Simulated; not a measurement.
# SrGa4, RPBE: a self-consistent calculation at fixed positions

Program: an electronic-structure code (development build), plane waves with its own PAW datasets. The cell is a slab in vacuum. It was generated, and needn't be a real material.

## Input

Lengths are in Å, energies in eV and positions fractional. Keys for the starting density, mixing and convergence are left out.

```yaml
crystal:
  lattice:
    - [9.98646, 0.0, 0.0]
    - [-1.027553, -5.97379, 0.0]
    - [0.0, 0.0, 17.97896261]
  atoms:
    - { symbol: Sr, position: [0.811732, 0.093744, 0.49724277] }
    - { symbol: Ga, position: [0.140149, 0.356908, 0.51780068] }
    - { symbol: Ga, position: [0.495547, 0.813164, 0.48675468] }
    - { symbol: Ga, position: [0.659019, 0.528389, 0.47277478] }
    - { symbol: Ga, position: [0.954683, 0.633997, 0.52722523] }
kpoints:
  mp_grid: { grid: [2, 3, 1], shift: [0.0, 0.5, 0.0] }
magnetization:
  spin_polarized: false
scf:
  occupations: { method: methfessel_paxton, width: 0.0167 }
  lower_state_search: "off"
hamiltonian:
  pseudopotentials: { kind: paw }
  xc: rpbe
efield:
  axis: 3
  dipole_correction: true
  amplitude: -0.168
basis:
  ecutwfc: 420
```

## Result

- Free energy: -18701.7763 eV per cell, -3740.3553 eV per atom (its zero depends on the PAW datasets)
- Energy extrapolated to zero smearing: -18701.7763 eV per cell
- Valence electrons: 62
- k-points at the start of the run: 4
- Spin: not polarised

Electrons near each atom are the smooth valence density's integral over a sphere (radii in Å: Sr 1.40, Ga 1.40). The spheres may overlap, only waves up to 11 Å⁻¹ are summed, and the values aren't ionic charges.

| Atom | Electrons |
|---|---|
| Sr 1 | 7.95 |
| Ga 2 | 11.57 |
| Ga 3 | 11.63 |
| Ga 4 | 11.72 |
| Ga 5 | 11.69 |

Long-wave Fourier components of the smooth valence density, as its integral over the cell times exp(-iG·r), in electrons:

| h k l | d, Å | Re | Im |
|---|---|---|---|
| 0 0 1 | 17.979 | -60.5 | 0.27 |
| 1 0 0 | 9.842 | 4.06 | 12.3 |
| 0 0 2 | 8.989 | 56.3 | -0.48 |
| 1 0 1 | 8.633 | -1.56 | -6.90 |
| 1 0 -1 | 8.633 | -6.20 | -16.9 |
| 1 0 2 | 6.638 | -1.04 | 1.26 |
| 1 0 -2 | 6.638 | 7.83 | 20.3 |
| 0 0 3 | 5.993 | -50.3 | 0.63 |
| 0 1 0 | 5.974 | -15.8 | 8.25 |
| 0 1 1 | 5.669 | 16.0 | -8.65 |
| 0 1 -1 | 5.669 | 14.6 | -7.42 |
| 1 -1 0 | 5.540 | -0.88 | 9.71 |
| 1 -1 1 | 5.295 | 0.97 | -11.2 |
| 1 -1 -1 | 5.295 | 0.84 | -8.33 |

This state isn't known to be the ground state.
